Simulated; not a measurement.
# K2LiAlF6, a composed functional: a self-consistent calculation at fixed positions

Program: an electronic-structure code (development build), plane waves with its own PAW datasets. The cell is strained, with displaced atoms. It was generated, and needn't be a real material.

## Input

Lengths are in Å, energies in eV and positions fractional. Keys for the starting density, mixing and convergence are left out.

```yaml
crystal:
  lattice:
    - [-0.0037, 3.838885, 3.804892]
    - [3.887024, -0.011011, 3.812202]
    - [3.894308, 3.85348, -0.018294]
  atoms:
    - { symbol: K, position: [0.207844, 0.252825, 0.267334] }
    - { symbol: K, position: [0.697021, 0.74924, 0.787696] }
    - { symbol: Li, position: [0.495144, 0.533759, 0.480707] }
    - { symbol: Al, position: [0.022579, 0.98829, 0.025419] }
    - { symbol: F, position: [0.753845, 0.266783, 0.184042] }
    - { symbol: F, position: [0.245387, 0.79971, 0.147827] }
    - { symbol: F, position: [0.250215, 0.745809, 0.716677] }
    - { symbol: F, position: [0.772544, 0.24134, 0.761909] }
    - { symbol: F, position: [0.232036, 0.201959, 0.794105] }
    - { symbol: F, position: [0.795946, 0.778153, 0.219462] }
kpoints:
  mp_grid: { grid: [4, 4, 4], shift: [0.0, 0.5, 0.0] }
magnetization:
  spin_polarized: false
scf:
  occupations: { method: fermi_dirac }
  lower_state_search: "off"
hamiltonian:
  pseudopotentials: { kind: paw }
  xc:
    exchange: { pbe: { weight: 1.0, kappa: 0.945, mu: 0.1422 } }
    correlation: { pbe: { weight: 1.0, beta: 0.0508 } }
basis:
  ecutwfc: 420
```

## Result

- Free energy: -8596.6045 eV per cell, -859.6605 eV per atom (its zero depends on the PAW datasets)
- Energy extrapolated to zero smearing: -8596.6045 eV per cell
- Valence electrons: 66
- k-points at the start of the run: 32
- Spin: not polarised

Electrons near each atom are the smooth valence density's integral over a sphere (radii in Å: K 1.40, Li 1.40, Al 1.40, F 0.96). The spheres may overlap, only waves up to 11 Å⁻¹ are summed, and the values aren't ionic charges.

| Atom | Electrons |
|---|---|
| K 1 | 7.91 |
| K 2 | 7.99 |
| Li 3 | 3.48 |
| Al 4 | 8.16 |
| F 5 | 6.80 |
| F 6 | 6.99 |
| F 7 | 6.74 |
| F 8 | 6.75 |
| F 9 | 6.86 |
| F 10 | 6.82 |

Long-wave Fourier components of the smooth valence density, as its integral over the cell times exp(-iG·r), in electrons:

| h k l | d, Å | Re | Im |
|---|---|---|---|
| 0 0 1 | 4.465 | 8.35 | 1.10 |
| 0 1 0 | 4.454 | 3.39 | 0.42 |
| 1 0 0 | 4.443 | 2.33 | -0.62 |
| 1 1 1 | 4.437 | 4.90 | 0.17 |
| 0 1 1 | 3.893 | 3.28 | 0.68 |
| 1 0 1 | 3.852 | 3.81 | -2.03 |
| 1 1 0 | 3.818 | 4.36 | -6.56 |
| 1 1 2 | 2.739 | 4.99 | -10.6 |
| 1 -1 0 | 2.737 | 0.56 | 0.53 |
| 1 0 -1 | 2.729 | 0.42 | 4.42 |
| 1 2 1 | 2.722 | 1.92 | -2.09 |
| 0 1 -1 | 2.720 | 3.19 | 0.11 |
| 2 1 1 | 2.702 | 1.16 | 7.10 |
| 0 1 2 | 2.345 | 3.09 | 1.43 |

This state isn't known to be the ground state.
